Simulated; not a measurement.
# Re, PBE: a self-consistent calculation at fixed positions

Program: an electronic-structure code (development build), plane waves with its own PAW datasets. The system is an isolated atom, molecule or cluster in a periodic box.

## Input

Lengths are in Å, energies in eV and positions fractional. Keys for the starting density, mixing and convergence are left out.

```yaml
crystal:
  lattice:
    - [7.20946, 0.0, 0.0]
    - [0.0, 7.20946, 0.0]
    - [0.0, 0.0, 7.20946]
  atoms:
    - { symbol: Re, position: [0.5, 0.5, 0.5], spin: 5.0 }
kpoints:
  mp_grid: { grid: [1, 1, 1], shift: [0.0, 0.0, 0.0] }
magnetization:
  spin_polarized: true
scf:
  occupations: { method: gaussian, width: 0.1277 }
hamiltonian:
  pseudopotentials: { kind: paw }
  xc: pbe
basis:
  ecutwfc: 420
```

## Result

- Free energy: -10860.3822 eV per cell, -10860.3822 eV per atom (its zero depends on the PAW datasets)
- Energy extrapolated to zero smearing: -10860.3822 eV per cell
- Valence electrons: 15
- k-points at the start of the run: 1
- Spin: collinear
- Total spin moment of the cell: about 5.0 μB

Electrons near each atom are the smooth valence density's integral over a sphere (radii in Å: Re 1.40). The spheres may overlap, only waves up to 11 Å⁻¹ are summed, and the values aren't ionic charges. The spin moments are the program's own, from other spheres that don't overlap.

| Atom | Electrons | Spin moment, μB |
|---|---|---|
| Re 1 | 12.90 | 5.02 |

Long-wave Fourier components of the smooth valence density, as its integral over the cell times exp(-iG·r), in electrons:

| h k l | d, Å | Re | Im |
|---|---|---|---|
| 0 0 1 | 7.210 | -13.2 | 0.00 |
| 0 1 0 | 7.210 | -13.2 | 0.00 |
| 1 0 0 | 7.210 | -13.2 | 0.00 |
| 0 1 1 | 5.098 | 11.8 | 0.00 |
| 0 1 -1 | 5.098 | 11.8 | 0.00 |
| 1 0 1 | 5.098 | 11.8 | 0.00 |
| 1 0 -1 | 5.098 | 11.8 | 0.00 |
| 1 1 0 | 5.098 | 11.8 | 0.00 |
| 1 -1 0 | 5.098 | 11.8 | 0.00 |
| 1 1 1 | 4.162 | -10.6 | 0.00 |
| 1 1 -1 | 4.162 | -10.6 | 0.00 |
| 1 -1 1 | 4.162 | -10.6 | 0.00 |
| 1 -1 -1 | 4.162 | -10.6 | 0.00 |
| 0 0 2 | 3.605 | 9.62 | 0.00 |

This state isn't known to be the ground state.
